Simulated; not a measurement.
# Ce6IrNi, PBE: a self-consistent calculation at fixed positions

Program: an electronic-structure code (development build), plane waves with its own PAW datasets. The cell is a crystal's, with a point defect. It was generated, and needn't be a real material.

## Input

Lengths are in Å, energies in eV and positions fractional. Keys for the starting density, mixing and convergence are left out.

```yaml
crystal:
  lattice:
    - [5.465256, -0.006785, -0.028345]
    - [-2.738504, 4.716182, 0.00094]
    - [-0.051275, -0.027641, 9.816255]
  atoms:
    - { symbol: Ce, position: [0.351884, 0.708345, 0.562866] }
    - { symbol: Ce, position: [0.622715, 0.335316, 0.063521] }
    - { symbol: Ce, position: [0.339056, 0.68419, 0.903856] }
    - { symbol: Ce, position: [0.713729, 0.408361, 0.403733] }
    - { symbol: Ce, position: [0.974033, 0.018239, 0.21391] }
    - { symbol: Ce, position: [0.020396, 0.031169, 0.755618] }
    - { symbol: Ir, position: [0.329003, 0.692951, 0.253792] }
    - { symbol: Ni, position: [0.616682, 0.331877, 0.767043] }
kpoints:
  mp_grid: { grid: [4, 4, 2], shift: [0.5, 0.5, 0.0] }
magnetization:
  spin_polarized: false
scf:
  occupations: { method: fermi_dirac }
  lower_state_search: "off"
hamiltonian:
  pseudopotentials: { kind: paw }
  xc: pbe
basis:
  ecutwfc: 420
```

## Result

- Free energy: -57227.8607 eV per cell, -7153.4826 eV per atom (its zero depends on the PAW datasets)
- Energy extrapolated to zero smearing: -57227.1298 eV per cell
- Valence electrons: 107
- k-points at the start of the run: 16
- Spin: not polarised

Electrons near each atom are the smooth valence density's integral over a sphere (radii in Å: Ce 1.40, Ir 1.40, Ni 1.38). The spheres may overlap, only waves up to 11 Å⁻¹ are summed, and the values aren't ionic charges.

| Atom | Electrons |
|---|---|
| Ce 1 | 9.36 |
| Ce 2 | 9.38 |
| Ce 3 | 9.38 |
| Ce 4 | 9.33 |
| Ce 5 | 9.34 |
| Ce 6 | 9.32 |
| Ir 7 | 15.68 |
| Ni 8 | 17.31 |

Long-wave Fourier components of the smooth valence density, as its integral over the cell times exp(-iG·r), in electrons:

| h k l | d, Å | Re | Im |
|---|---|---|---|
| 0 0 1 | 9.816 | 4.32 | 1.47 |
| 0 0 2 | 4.908 | -28.0 | 4.75 |
| 1 -1 0 | 4.733 | -10.8 | -4.98 |
| 1 0 0 | 4.723 | -19.1 | -0.90 |
| 0 1 0 | 4.713 | -12.9 | 0.20 |
| 1 0 -1 | 4.276 | 6.24 | 6.83 |
| 1 -1 -1 | 4.274 | -11.4 | -6.26 |
| 0 1 -1 | 4.258 | -13.2 | -4.99 |
| 1 -1 1 | 4.253 | 17.2 | 1.01 |
| 0 1 1 | 4.239 | 17.3 | -5.97 |
| 1 0 1 | 4.236 | -10.0 | -5.23 |
| 1 0 -2 | 3.423 | 1.04 | 3.39 |
| 1 -1 -2 | 3.417 | -7.95 | 6.98 |
| 0 1 -2 | 3.409 | -5.23 | 11.7 |

This state isn't known to be the ground state.
